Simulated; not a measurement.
# Ta2I4O2, PBEsol: a self-consistent calculation at fixed positions

Program: an electronic-structure code (development build), plane waves with its own PAW datasets. The cell is strained, with displaced atoms. It was generated, and needn't be a real material.

## Input

Lengths are in Å, energies in eV and positions fractional. Keys for the starting density, mixing and convergence are left out.

```yaml
crystal:
  lattice:
    - [-0.059126, 3.821816, -0.011959]
    - [7.655095, -2.028041, -0.179644]
    - [2.14308, -0.007943, -7.387975]
  atoms:
    - { symbol: Ta, position: [0.992719, 8.5e-05, 0.707638] }
    - { symbol: Ta, position: [0.005839, 0.000423, 0.297472] }
    - { symbol: I, position: [0.120033, 0.252319, 0.93346] }
    - { symbol: I, position: [0.876911, 0.740824, 0.063303] }
    - { symbol: I, position: [0.14718, 0.310936, 0.418049] }
    - { symbol: I, position: [0.840478, 0.688969, 0.584162] }
    - { symbol: O, position: [0.486721, 0.990223, 0.712423] }
    - { symbol: O, position: [0.507754, 0.0085, 0.290907] }
kpoints:
  mp_grid: { grid: [5, 3, 3], shift: [0.0, 0.5, 0.5] }
magnetization:
  spin_polarized: false
scf:
  occupations: { method: cold, width: 0.049 }
  lower_state_search: "off"
hamiltonian:
  pseudopotentials: { kind: paw }
  xc: pbesol
basis:
  ecutwfc: 420
```

## Result

- Free energy: -50469.1831 eV per cell, -6308.6479 eV per atom (its zero depends on the PAW datasets)
- Energy extrapolated to zero smearing: -50469.1831 eV per cell
- Valence electrons: 106
- k-points at the start of the run: 23
- Spin: not polarised

Electrons near each atom are the smooth valence density's integral over a sphere (radii in Å: Ta 1.40, I 1.40, O 0.95). The spheres may overlap, only waves up to 11 Å⁻¹ are summed, and the values aren't ionic charges.

| Atom | Electrons |
|---|---|
| Ta 1 | 11.53 |
| Ta 2 | 11.52 |
| I 3 | 15.11 |
| I 4 | 15.11 |
| I 5 | 15.16 |
| I 6 | 15.15 |
| O 7 | 5.78 |
| O 8 | 5.78 |

Long-wave Fourier components of the smooth valence density, as the integral over the cell of the density times exp(-iG·r), in electrons:

| h k l | d, Å | Re | Im |
|---|---|---|---|
| 0 0 1 | 7.333 | -7.45 | 0.61 |
| 0 1 0 | 7.269 | 21.5 | -0.01 |
| 0 1 1 | 6.179 | -2.75 | 0.51 |
| 0 1 -1 | 4.525 | 2.20 | -0.09 |
| 0 1 2 | 3.762 | 9.53 | 1.11 |
| 0 2 1 | 3.736 | -7.44 | -1.24 |
| 1 -1 0 | 3.724 | 34.8 | 0.28 |
| 0 0 2 | 3.667 | 6.14 | 0.77 |
| 1 0 0 | 3.667 | 36.3 | 0.58 |
| 0 2 0 | 3.635 | -14.8 | -0.99 |
| 1 -1 -1 | 3.419 | -1.02 | -1.38 |
| 1 0 1 | 3.394 | -1.07 | -0.14 |
| 1 -1 1 | 3.230 | 3.26 | 0.00 |
| 1 0 -1 | 3.176 | 4.65 | -0.12 |

This state isn't known to be the ground state.
